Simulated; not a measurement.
# Tl4C4, PBEsol: a self-consistent calculation at fixed positions

Program: an electronic-structure code (development build), plane waves with its own PAW datasets. The cell is disordered. It was generated, and needn't be a real material.

## Input

Lengths are in Å, energies in eV and positions fractional. Keys for the starting density, mixing and convergence are left out.

```yaml
crystal:
  lattice:
    - [6.30518, 0.734351, -1.070132]
    - [0.055727, 7.233243, 0.037185]
    - [-0.559109, 0.597208, 5.829685]
  atoms:
    - { symbol: Tl, position: [0.287992, 0.206743, 0.105221] }
    - { symbol: Tl, position: [0.585263, 0.342073, 0.66784] }
    - { symbol: Tl, position: [0.386804, 0.847108, 0.628878] }
    - { symbol: Tl, position: [0.824504, 0.912982, 0.244324] }
    - { symbol: C, position: [0.915067, 0.634854, 0.725175] }
    - { symbol: C, position: [0.0282, 0.483812, 0.352759] }
    - { symbol: C, position: [0.961771, 0.997677, 0.770172] }
    - { symbol: C, position: [0.215852, 0.719546, 0.073328] }
kpoints:
  mp_grid: { grid: [3, 3, 3], shift: [0.5, 0.0, 0.0] }
magnetization:
  spin_polarized: false
scf:
  occupations: { method: fermi_dirac }
  lower_state_search: "off"
hamiltonian:
  pseudopotentials: { kind: paw }
  xc: pbesol
basis:
  ecutwfc: 420
```

## Result

- Free energy: -46144.0732 eV per cell, -5768.0092 eV per atom (its zero depends on the PAW datasets)
- Energy extrapolated to zero smearing: -46143.9652 eV per cell
- Valence electrons: 68
- k-points at the start of the run: 14
- Spin: not polarised

Electrons near each atom are the smooth valence density's integral over a sphere (radii in Å: Tl 1.40, C 1.06). The spheres may overlap, only waves up to 11 Å⁻¹ are summed, and the values aren't ionic charges.

| Atom | Electrons |
|---|---|
| Tl 1 | 11.10 |
| Tl 2 | 11.09 |
| Tl 3 | 11.09 |
| Tl 4 | 11.10 |
| C 5 | 2.89 |
| C 6 | 2.90 |
| C 7 | 2.95 |
| C 8 | 2.91 |

Long-wave Fourier components of the smooth valence density, as its integral over the cell times exp(-iG·r), in electrons:

| h k l | d, Å | Re | Im |
|---|---|---|---|
| 0 1 0 | 7.109 | 9.95 | 0.82 |
| 1 0 0 | 6.167 | -4.50 | -3.83 |
| 0 0 1 | 5.649 | -2.87 | 2.31 |
| 1 1 0 | 5.055 | -1.03 | 7.52 |
| 1 0 -1 | 4.846 | 7.33 | 4.84 |
| 0 1 1 | 4.761 | 2.60 | -12.7 |
| 1 -1 0 | 4.342 | 3.86 | -7.99 |
| 0 1 -1 | 4.147 | 3.54 | 0.51 |
| 1 -1 -1 | 4.006 | 0.72 | 11.9 |
| 1 1 -1 | 4.002 | -17.3 | -9.76 |
| 1 0 1 | 3.709 | 4.51 | -17.5 |
| 1 1 1 | 3.569 | 3.71 | 18.2 |
| 0 2 0 | 3.554 | -6.68 | 15.0 |
| 1 2 0 | 3.305 | 3.39 | 2.72 |

This state isn't known to be the ground state.
